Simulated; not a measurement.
# Ti4K8, PBE: a self-consistent calculation at fixed positions

Program: an electronic-structure code (development build), plane waves with its own PAW datasets. The cell is a known structure type with other elements put in, at an estimated volume. It was generated, and needn't be a real material.

## Input

Lengths are in Å, energies in eV and positions fractional. Keys for the starting density, mixing and convergence are left out.

```yaml
crystal:
  lattice:
    - [3.199895, 5.542379, 0.0]
    - [-3.199895, 5.542379, 0.0]
    - [0.0, 0.0, 10.430923]
  atoms:
    - { symbol: Ti, position: [0.3333, 0.3334, 0.067] }
    - { symbol: Ti, position: [0.6666, 0.6667, 0.567] }
    - { symbol: Ti, position: [0.3333, 0.3334, 0.433] }
    - { symbol: Ti, position: [0.6667, 0.6667, 0.933] }
    - { symbol: K, position: [0.8293, 0.8293, 0.25] }
    - { symbol: K, position: [0.1707, 0.6586, 0.75] }
    - { symbol: K, position: [0.3414, 0.8293, 0.25] }
    - { symbol: K, position: [0.1707, 0.1707, 0.75] }
    - { symbol: K, position: [0.8293, 0.3414, 0.25] }
    - { symbol: K, position: [0.6586, 0.1707, 0.75] }
    - { symbol: K, position: [0.0, 0.0, 0.0] }
    - { symbol: K, position: [0.0, 0.0, 0.5] }
kpoints:
  mp_grid: { grid: [3, 3, 2], shift: [0.0, 0.0, 0.5] }
magnetization:
  spin_polarized: false
scf:
  occupations: { method: fermi_dirac, width: 0.0561 }
  lower_state_search: "off"
hamiltonian:
  pseudopotentials: { kind: paw }
  xc: pbe
basis:
  ecutwfc: 420
```

## Result

- Free energy: -22283.0446 eV per cell, -1856.9204 eV per atom (its zero depends on the PAW datasets)
- Energy extrapolated to zero smearing: -22282.8730 eV per cell
- Valence electrons: 120
- k-points at the start of the run: 6
- Spin: not polarised

Electrons near each atom are the smooth valence density's integral over a sphere (radii in Å: Ti 1.40, K 1.40). The spheres may overlap, only waves up to 11 Å⁻¹ are summed, and the values aren't ionic charges.

| Atom | Electrons |
|---|---|
| Ti 1 | 10.41 |
| Ti 2 | 10.41 |
| Ti 3 | 10.41 |
| Ti 4 | 10.41 |
| K 5 | 7.93 |
| K 6 | 7.93 |
| K 7 | 7.93 |
| K 8 | 7.93 |
| K 9 | 7.93 |
| K 10 | 7.93 |
| K 11 | 7.93 |
| K 12 | 7.93 |

Long-wave Fourier components of the smooth valence density, as its integral over the cell times exp(-iG·r), in electrons:

| h k l | d, Å | Re | Im |
|---|---|---|---|
| 0 0 2 | 5.215 | -1.60 | 0.00 |
| 0 1 1 | 4.894 | -1.16 | 0.00 |
| 0 1 -1 | 4.894 | 1.16 | 0.00 |
| 1 0 1 | 4.894 | -1.15 | 0.00 |
| 1 0 -1 | 4.894 | 1.16 | 0.00 |
| 1 1 1 | 4.894 | 1.15 | 0.00 |
| 1 1 -1 | 4.894 | -1.16 | 0.00 |
| 0 1 2 | 3.798 | -4.17 | 0.00 |
| 0 1 -2 | 3.798 | -4.17 | 0.00 |
| 1 0 2 | 3.798 | -4.17 | 0.00 |
| 1 0 -2 | 3.798 | -4.17 | -0.01 |
| 1 1 2 | 3.798 | -4.17 | 0.00 |
| 1 1 -2 | 3.798 | -4.17 | 0.01 |
| 1 -1 0 | 3.200 | 29.9 | 0.01 |

This state isn't known to be the ground state.
